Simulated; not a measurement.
# C2Cl6F6Si2, r2SCAN: a self-consistent calculation at fixed positions

Program: an electronic-structure code (development build), plane waves with its own PAW datasets. The cell is strained, with displaced atoms. It was generated, and needn't be a real material.

## Input

Lengths are in Å, energies in eV and positions fractional. Keys for the starting density, mixing and convergence are left out.

```yaml
crystal:
  lattice:
    - [5.562522, 4.535589, 0.044678]
    - [5.759355, -4.779852, -0.062516]
    - [0.296854, -0.077258, -6.124619]
  atoms:
    - { symbol: C, position: [0.357329, 0.341809, 0.2313] }
    - { symbol: C, position: [0.638172, 0.652384, 0.745376] }
    - { symbol: Cl, position: [0.314825, 0.944439, 0.21181] }
    - { symbol: Cl, position: [0.042229, 0.681381, 0.817862] }
    - { symbol: Cl, position: [0.715981, 0.051338, 0.818154] }
    - { symbol: Cl, position: [0.932447, 0.298667, 0.206731] }
    - { symbol: F, position: [0.360496, 0.38109, 0.014751] }
    - { symbol: F, position: [0.629626, 0.647972, 0.98484] }
    - { symbol: Cl, position: [0.186598, 0.169761, 0.646029] }
    - { symbol: Cl, position: [0.811465, 0.822051, 0.355374] }
    - { symbol: Si, position: [0.187942, 0.187188, 0.310739] }
    - { symbol: Si, position: [0.793899, 0.804205, 0.673419] }
    - { symbol: F, position: [0.512975, 0.293071, 0.31286] }
    - { symbol: F, position: [0.695617, 0.47181, 0.678371] }
    - { symbol: F, position: [0.474629, 0.715995, 0.682787] }
    - { symbol: F, position: [0.27459, 0.507251, 0.311266] }
kpoints:
  mp_grid: { grid: [3, 3, 3], shift: [0.5, 0.0, 0.0] }
magnetization:
  spin_polarized: false
scf:
  occupations: { method: fermi_dirac }
  lower_state_search: "off"
hamiltonian:
  pseudopotentials: { kind: paw }
  xc: r2scan
basis:
  ecutwfc: 500
```

## Result

- Free energy: -13147.1119 eV per cell, -821.6945 eV per atom (its zero depends on the PAW datasets)
- Energy extrapolated to zero smearing: -13147.1119 eV per cell
- Valence electrons: 100
- k-points at the start of the run: 14
- Spin: not polarised

Electrons near each atom are the smooth valence density's integral over a sphere (radii in Å: C 1.06, Cl 1.28, F 0.96, Si 1.40). The spheres may overlap, only waves up to 11 Å⁻¹ are summed, and the values aren't ionic charges.

| Atom | Electrons |
|---|---|
| C 1 | 6.14 |
| C 2 | 5.57 |
| Cl 3 | 6.34 |
| Cl 4 | 6.31 |
| Cl 5 | 6.28 |
| Cl 6 | 6.35 |
| F 7 | 6.89 |
| F 8 | 6.77 |
| Cl 9 | 6.30 |
| Cl 10 | 6.36 |
| Si 11 | 4.70 |
| Si 12 | 4.77 |
| F 13 | 7.03 |
| F 14 | 6.80 |
| F 15 | 6.99 |
| F 16 | 6.87 |

Long-wave Fourier components of the smooth valence density, as its integral over the cell times exp(-iG·r), in electrons:

| h k l | d, Å | Re | Im |
|---|---|---|---|
| 0 1 0 | 7.335 | -14.2 | 0.04 |
| 1 0 0 | 7.042 | -15.2 | 0.19 |
| 0 0 1 | 6.123 | 1.17 | -0.89 |
| 1 1 0 | 5.650 | -5.57 | 0.21 |
| 0 1 1 | 4.821 | -21.9 | 0.63 |
| 1 -1 0 | 4.654 | 23.0 | 2.12 |
| 1 0 1 | 4.651 | -20.0 | 0.05 |
| 1 0 -1 | 4.591 | 14.2 | 0.27 |
| 0 1 -1 | 4.589 | 13.8 | 0.83 |
| 1 1 1 | 4.258 | 12.7 | 3.60 |
| 1 1 -1 | 4.054 | -12.8 | 0.91 |
| 1 -1 -1 | 3.747 | 0.54 | 1.22 |
| 0 2 0 | 3.668 | -8.92 | 1.17 |
| 1 -1 1 | 3.665 | 0.34 | 2.55 |

This state isn't known to be the ground state.
